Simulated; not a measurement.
# Tl4Al2F10, r2SCAN: a self-consistent calculation at fixed positions

Program: an electronic-structure code (development build), plane waves with its own PAW datasets. The cell is strained, with displaced atoms. It was generated, and needn't be a real material.

## Input

Lengths are in Å, energies in eV and positions fractional. Keys for the starting density, mixing and convergence are left out.

```yaml
crystal:
  lattice:
    - [5.008146, 4.134932, -0.127171]
    - [4.9718, -4.090558, -0.188829]
    - [0.23433, -0.055822, -7.563972]
  atoms:
    - { symbol: Tl, position: [0.517762, 0.09096, 0.974928] }
    - { symbol: Tl, position: [0.528955, 0.916446, 0.505929] }
    - { symbol: Tl, position: [0.084276, 0.490498, 0.992308] }
    - { symbol: Tl, position: [0.92914, 0.46843, 0.446956] }
    - { symbol: Al, position: [0.970518, 0.989697, 0.739019] }
    - { symbol: Al, position: [0.000804, 0.997457, 0.238689] }
    - { symbol: F, position: [0.237384, 0.794448, 0.755966] }
    - { symbol: F, position: [0.764837, 0.21713, 0.25343] }
    - { symbol: F, position: [0.771441, 0.250796, 0.759218] }
    - { symbol: F, position: [0.205334, 0.763261, 0.258103] }
    - { symbol: F, position: [0.026156, 0.046607, 0.005511] }
    - { symbol: F, position: [0.961809, 0.977523, 0.485419] }
    - { symbol: F, position: [0.223821, 0.169339, 0.680234] }
    - { symbol: F, position: [0.782016, 0.81876, 0.206564] }
    - { symbol: F, position: [0.165691, 0.217157, 0.271482] }
    - { symbol: F, position: [0.817964, 0.784177, 0.790422] }
kpoints:
  mp_grid: { grid: [3, 3, 3], shift: [0.5, 0.0, 0.0] }
magnetization:
  spin_polarized: false
scf:
  occupations: { method: fermi_dirac }
  lower_state_search: "off"
hamiltonian:
  pseudopotentials: { kind: paw }
  xc: r2scan
basis:
  ecutwfc: 500
```

## Result

- Free energy: -55027.7513 eV per cell, -3439.2345 eV per atom (its zero depends on the PAW datasets)
- Energy extrapolated to zero smearing: -55027.7513 eV per cell
- Valence electrons: 128
- k-points at the start of the run: 14
- Spin: not polarised

Electrons near each atom are the smooth valence density's integral over a sphere (radii in Å: Tl 1.40, Al 1.40, F 0.96). The spheres may overlap, only waves up to 11 Å⁻¹ are summed, and the values aren't ionic charges.

| Atom | Electrons |
|---|---|
| Tl 1 | 11.11 |
| Tl 2 | 11.10 |
| Tl 3 | 11.10 |
| Tl 4 | 11.14 |
| Al 5 | 2.84 |
| Al 6 | 3.70 |
| F 7 | 6.72 |
| F 8 | 6.75 |
| F 9 | 6.71 |
| F 10 | 6.75 |
| F 11 | 6.79 |
| F 12 | 6.80 |
| F 13 | 6.68 |
| F 14 | 6.71 |
| F 15 | 6.74 |
| F 16 | 6.74 |

Long-wave Fourier components of the smooth valence density, as its integral over the cell times exp(-iG·r), in electrons:

| h k l | d, Å | Re | Im |
|---|---|---|---|
| 0 0 1 | 7.552 | 0.35 | -2.42 |
| 1 0 0 | 6.373 | 27.0 | 3.56 |
| 0 1 0 | 6.314 | 26.3 | -3.96 |
| 1 1 0 | 4.982 | -14.1 | 0.45 |
| 0 1 1 | 4.971 | -2.82 | -2.08 |
| 1 0 1 | 4.940 | 2.69 | -12.6 |
| 1 0 -1 | 4.804 | -2.04 | 1.88 |
| 0 1 -1 | 4.726 | -0.34 | -9.00 |
| 1 1 1 | 4.284 | 1.04 | 16.9 |
| 1 -1 0 | 4.112 | -16.6 | 4.28 |
| 1 1 -1 | 4.044 | -0.12 | 16.6 |
| 0 0 2 | 3.776 | -2.64 | 7.18 |
| 1 -1 -1 | 3.635 | -7.37 | -0.97 |
| 1 -1 1 | 3.589 | 6.15 | -2.15 |

This state isn't known to be the ground state.
